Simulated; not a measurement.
# F4S4Hg6, a composed functional: a self-consistent calculation at fixed positions

Program: an electronic-structure code (development build), plane waves with its own PAW datasets. The cell is strained, with displaced atoms. It was generated, and needn't be a real material.

## Input

Lengths are in Å, energies in eV and positions fractional. Keys for the starting density, mixing and convergence are left out.

```yaml
crystal:
  lattice:
    - [-4.159792, 3.999448, 3.989736]
    - [4.320053, -4.025998, 4.176546]
    - [4.279076, 4.145282, -4.016285]
  atoms:
    - { symbol: F, position: [0.116392, 0.09795, 0.098074] }
    - { symbol: F, position: [0.428496, 0.95194, 0.356687] }
    - { symbol: F, position: [0.368713, 0.474078, 0.950698] }
    - { symbol: F, position: [0.975631, 0.392237, 0.523383] }
    - { symbol: S, position: [0.581557, 0.543796, 0.53017] }
    - { symbol: S, position: [0.483096, 0.986953, 0.945973] }
    - { symbol: S, position: [0.91959, 0.515439, 0.000495] }
    - { symbol: S, position: [0.010701, 0.911315, 0.489656] }
    - { symbol: Hg, position: [0.288136, 0.577465, 0.289919] }
    - { symbol: Hg, position: [0.763734, 0.955274, 0.165287] }
    - { symbol: Hg, position: [0.326003, 0.259751, 0.601737] }
    - { symbol: Hg, position: [0.220457, 0.7517, 0.921669] }
    - { symbol: Hg, position: [0.604731, 0.347745, 0.265398] }
    - { symbol: Hg, position: [0.930209, 0.176229, 0.759698] }
kpoints:
  mp_grid: { grid: [3, 3, 3], shift: [0.5, 0.5, 0.5] }
magnetization:
  spin_polarized: false
scf:
  occupations: { method: fermi_dirac }
  lower_state_search: "off"
hamiltonian:
  pseudopotentials: { kind: paw }
  xc: { exchange: { slater: 0.45, pbe: 0.55 }, correlation: pbe }
basis:
  ecutwfc: 420
```

## Result

- Free energy: -88545.1830 eV per cell, -6324.6559 eV per atom (its zero depends on the PAW datasets)
- Energy extrapolated to zero smearing: -88545.1830 eV per cell
- Valence electrons: 172
- k-points at the start of the run: 14
- Spin: not polarised

Electrons near each atom are the smooth valence density's integral over a sphere (radii in Å: F 0.96, S 1.32, Hg 1.40). The spheres may overlap, only waves up to 11 Å⁻¹ are summed, and the values aren't ionic charges.

| Atom | Electrons |
|---|---|
| F 1 | 6.58 |
| F 2 | 6.60 |
| F 3 | 6.61 |
| F 4 | 6.59 |
| S 5 | 5.62 |
| S 6 | 6.20 |
| S 7 | 5.17 |
| S 8 | 5.18 |
| Hg 9 | 18.59 |
| Hg 10 | 18.64 |
| Hg 11 | 18.51 |
| Hg 12 | 18.97 |
| Hg 13 | 18.72 |
| Hg 14 | 18.37 |

Long-wave Fourier components of the smooth valence density, as its integral over the cell times exp(-iG·r), in electrons:

| h k l | d, Å | Re | Im |
|---|---|---|---|
| 0 1 0 | 6.034 | -2.18 | -19.3 |
| 0 0 1 | 5.996 | 6.08 | -17.2 |
| 1 -1 0 | 5.827 | -0.18 | 21.5 |
| 1 0 -1 | 5.807 | -5.78 | -25.4 |
| 0 1 -1 | 5.785 | -1.29 | 18.5 |
| 1 0 0 | 5.743 | -4.28 | -21.4 |
| 1 -1 -1 | 4.296 | -14.4 | 7.50 |
| 1 1 -1 | 4.081 | -7.55 | 13.8 |
| 1 -1 1 | 4.071 | -16.4 | 12.0 |
| 0 1 1 | 3.521 | 24.0 | 26.0 |
| 1 -2 0 | 3.460 | 12.5 | 35.8 |
| 1 0 -2 | 3.438 | -12.0 | -12.0 |
| 1 1 0 | 3.408 | 27.1 | 16.8 |
| 1 0 1 | 3.398 | 18.7 | 23.2 |

This state isn't known to be the ground state.
